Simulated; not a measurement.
# Ag2S4Al2, a composed functional: a self-consistent calculation at fixed positions

Program: an electronic-structure code (development build), plane waves with its own PAW datasets. The cell is a known structure type with other elements put in, at an estimated volume. It was generated, and needn't be a real material.

## Input

Lengths are in Å, energies in eV and positions fractional. Keys for the starting density, mixing and convergence are left out.

```yaml
crystal:
  lattice:
    - [3.33378, 0.0, 0.0]
    - [-1.66689, 2.887138, 0.0]
    - [0.0, 0.0, 14.06611]
  atoms:
    - { symbol: Ag, position: [0.3333, 0.6667, 0.25] }
    - { symbol: Ag, position: [0.6666, 0.3333, 0.75] }
    - { symbol: S, position: [0.3333, 0.6667, 0.0781] }
    - { symbol: S, position: [0.6666, 0.3333, 0.5781] }
    - { symbol: S, position: [0.3333, 0.6667, 0.4219] }
    - { symbol: S, position: [0.6667, 0.3334, 0.9219] }
    - { symbol: Al, position: [0.0, 0.0, 0.0] }
    - { symbol: Al, position: [0.0, 0.0, 0.5] }
kpoints:
  mp_grid: { grid: [6, 6, 2], shift: [0.0, 0.0, 0.5] }
magnetization:
  spin_polarized: false
scf:
  occupations: { method: fermi_dirac }
  lower_state_search: "off"
hamiltonian:
  pseudopotentials: { kind: paw }
  xc: { exchange: { b88: 0.49, rpbe: 0.51 }, correlation: lyp }
basis:
  ecutwfc: 420
```

## Result

- Free energy: -19912.1144 eV per cell, -2489.0143 eV per atom (its zero depends on the PAW datasets)
- Energy extrapolated to zero smearing: -19912.1144 eV per cell
- Valence electrons: 68
- k-points at the start of the run: 36
- Spin: not polarised

Electrons near each atom are the smooth valence density's integral over a sphere (radii in Å: Ag 1.40, S 1.32, Al 1.40). The spheres may overlap, only waves up to 11 Å⁻¹ are summed, and the values aren't ionic charges.

| Atom | Electrons |
|---|---|
| Ag 1 | 18.05 |
| Ag 2 | 18.05 |
| S 3 | 5.80 |
| S 4 | 5.80 |
| S 5 | 5.80 |
| S 6 | 5.80 |
| Al 7 | 3.34 |
| Al 8 | 3.34 |

Long-wave Fourier components of the smooth valence density, as the integral over the cell of the density times exp(-iG·r), in electrons:

| h k l | d, Å | Re | Im |
|---|---|---|---|
| 0 0 2 | 7.033 | -18.9 | 0.00 |
| 0 0 4 | 3.517 | 24.6 | 0.00 |
| 1 0 0 | 2.887 | -16.4 | 0.00 |
| 1 -1 0 | 2.887 | -16.4 | -0.01 |
| 0 1 0 | 2.887 | -16.4 | 0.00 |
| 1 0 1 | 2.828 | -24.9 | -0.01 |
| 1 0 -1 | 2.828 | 24.9 | 0.01 |
| 1 -1 1 | 2.828 | 24.9 | 0.01 |
| 1 -1 -1 | 2.828 | -24.9 | -0.01 |
| 0 1 1 | 2.828 | 24.9 | 0.00 |
| 0 1 -1 | 2.828 | -24.9 | 0.00 |
| 1 0 2 | 2.671 | 9.71 | 0.00 |
| 1 0 -2 | 2.671 | 9.71 | 0.00 |
| 1 -1 2 | 2.671 | 9.71 | 0.00 |

This state isn't known to be the ground state.
